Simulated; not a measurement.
# ErGaPt2, a composed functional +U: a self-consistent calculation at fixed positions

Program: an electronic-structure code (development build), plane waves with its own PAW datasets. The cell is a known structure type with other elements put in, then strained and with its atoms displaced. It was generated, and needn't be a real material.

## Input

Lengths are in Å, energies in eV and positions fractional. Keys for the starting density, mixing and convergence are left out.

```yaml
crystal:
  lattice:
    - [0.12111, 3.260156, 3.303834]
    - [3.305085, 0.07841, 3.346534]
    - [3.375787, 3.373558, 0.007708]
  atoms:
    - { symbol: Er, position: [0.006298, 0.99336, 0.014093] }
    - { symbol: Ga, position: [0.48748, 0.509002, 0.512266] }
    - { symbol: Pt, position: [0.201727, 0.276615, 0.24961] }
    - { symbol: Pt, position: [0.785642, 0.73034, 0.767938] }
kpoints:
  mp_grid: { grid: [5, 5, 5], shift: [0.0, 0.0, 0.0] }
magnetization:
  spin_polarized: false
scf:
  occupations: { method: fermi_dirac }
hamiltonian:
  pseudopotentials: { kind: paw }
  xc: { exchange: r2scan, correlation: pbe }
  hubbard:
    projectors: all-electron-ortho-atomic
    sites: [{ species: Er, l: f, u: 3.05, j: 0.89 }]
basis:
  ecutwfc: 500
```

## Result

- Free energy: -40955.8878 eV per cell, -10238.9719 eV per atom (its zero depends on the PAW datasets)
- Energy extrapolated to zero smearing: -40955.7995 eV per cell
- Valence electrons: 71
- k-points at the start of the run: 63
- Spin: not polarised

Electrons near each atom are the smooth valence density's integral over a sphere (radii in Å: Er 1.40, Ga 1.40, Pt 1.40). The spheres may overlap, only waves up to 11 Å⁻¹ are summed, and the values aren't ionic charges.

| Atom | Electrons |
|---|---|
| Er 1 | 20.18 |
| Ga 2 | 12.00 |
| Pt 3 | 17.07 |
| Pt 4 | 17.07 |

Eigenvalues of the Hubbard occupation matrices (for one spin):

- Er 1 4f: 0.06 0.73 0.97 0.98 1.00 1.00 1.00

Long-wave Fourier components of the smooth valence density, as its integral over the cell times exp(-iG·r), in electrons:

| h k l | d, Å | Re | Im |
|---|---|---|---|
| 1 1 1 | 3.882 | 1.83 | -0.71 |
| 0 0 1 | 3.870 | 8.00 | -0.78 |
| 0 1 0 | 3.758 | 2.62 | 1.34 |
| 1 0 0 | 3.694 | 13.1 | -1.17 |
| 1 1 0 | 3.321 | 1.33 | -0.18 |
| 0 1 1 | 3.275 | 1.30 | -0.18 |
| 1 0 1 | 3.273 | 2.34 | -1.61 |
| 1 1 2 | 2.386 | 36.1 | -4.66 |
| 1 2 1 | 2.350 | 36.1 | -2.37 |
| 0 1 -1 | 2.345 | 35.7 | 2.25 |
| 2 1 1 | 2.318 | 34.1 | -1.28 |
| 1 0 -1 | 2.314 | 35.2 | 3.27 |
| 1 -1 0 | 2.250 | 33.2 | 0.95 |
| 1 2 2 | 2.017 | 4.39 | -0.17 |

This state isn't known to be the ground state.
